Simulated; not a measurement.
# Ru5Lu5, a composed functional: a self-consistent calculation at fixed positions

Program: an electronic-structure code (development build), plane waves with its own PAW datasets. The cell is a slab in vacuum. It was generated, and needn't be a real material.

## Input

Lengths are in Å, energies in eV and positions fractional. Keys for the starting density, mixing and convergence are left out.

```yaml
crystal:
  lattice:
    - [3.558664, 0.0, 0.0]
    - [-0.054865, -3.411389, 0.0]
    - [0.0, 0.0, 32.29100552]
  atoms:
    - { symbol: Ru, position: [0.513881, 0.523785, 0.2632312] }
    - { symbol: Ru, position: [0.544912, 0.470366, 0.37482655] }
    - { symbol: Ru, position: [0.617824, 0.439197, 0.47990577] }
    - { symbol: Ru, position: [0.552463, 0.37871, 0.57652992] }
    - { symbol: Ru, position: [0.648651, 0.338958, 0.68456778] }
    - { symbol: Lu, position: [0.978492, 0.969809, 0.32162006] }
    - { symbol: Lu, position: [0.098102, 0.998889, 0.42760348] }
    - { symbol: Lu, position: [0.102397, 0.925076, 0.52959432] }
    - { symbol: Lu, position: [0.095347, 0.93995, 0.63345607] }
    - { symbol: Lu, position: [0.116235, 0.854287, 0.7367688] }
kpoints:
  mp_grid: { grid: [5, 5, 1], shift: [0.0, 0.5, 0.0] }
magnetization:
  spin_polarized: false
scf:
  occupations: { method: fermi_dirac }
  lower_state_search: "off"
hamiltonian:
  pseudopotentials: { kind: paw }
  xc:
    exchange: { pbe: { weight: 1.0, kappa: 0.809, mu: 0.2243 } }
    correlation: { pbe: { weight: 1.0, beta: 0.0697 } }
efield:
  axis: 3
  dipole_correction: true
  amplitude: 0.289
basis:
  ecutwfc: 420
```

## Result

- Free energy: -103091.7265 eV per cell, -10309.1727 eV per atom (its zero depends on the PAW datasets)
- Energy extrapolated to zero smearing: -103091.5089 eV per cell
- Valence electrons: 205
- k-points at the start of the run: 13
- Spin: not polarised

Electrons near each atom are the smooth valence density's integral over a sphere (radii in Å: Ru 1.40, Lu 1.40). The spheres may overlap, only waves up to 11 Å⁻¹ are summed, and the values aren't ionic charges.

| Atom | Electrons |
|---|---|
| Ru 1 | 14.66 |
| Ru 2 | 14.98 |
| Ru 3 | 15.03 |
| Ru 4 | 15.04 |
| Ru 5 | 15.04 |
| Lu 6 | 22.90 |
| Lu 7 | 22.99 |
| Lu 8 | 23.09 |
| Lu 9 | 22.99 |
| Lu 10 | 22.83 |

Long-wave Fourier components of the smooth valence density, as the integral over the cell of the density times exp(-iG·r), in electrons:

| h k l | d, Å | Re | Im |
|---|---|---|---|
| 0 0 1 | 32.291 | -125 | 7.35 |
| 0 0 2 | 16.145 | -6.12 | -1.00 |
| 0 0 3 | 10.764 | 36.6 | -6.22 |
| 0 0 4 | 8.073 | 11.3 | -0.14 |
| 0 0 5 | 6.458 | -23.9 | 7.77 |
| 0 0 6 | 5.382 | -7.38 | -1.09 |
| 0 0 7 | 4.613 | 13.3 | -6.27 |
| 0 0 8 | 4.036 | 6.78 | -7.48 |
| 0 0 9 | 3.588 | -1.05 | 31.5 |
| 1 0 0 | 3.558 | 31.5 | -18.6 |
| 1 0 1 | 3.537 | -5.61 | 24.7 |
| 1 0 -1 | 3.537 | -33.7 | -1.78 |
| 1 0 2 | 3.475 | -7.82 | -0.87 |
| 1 0 -2 | 3.475 | 3.72 | -5.41 |

This state isn't known to be the ground state.
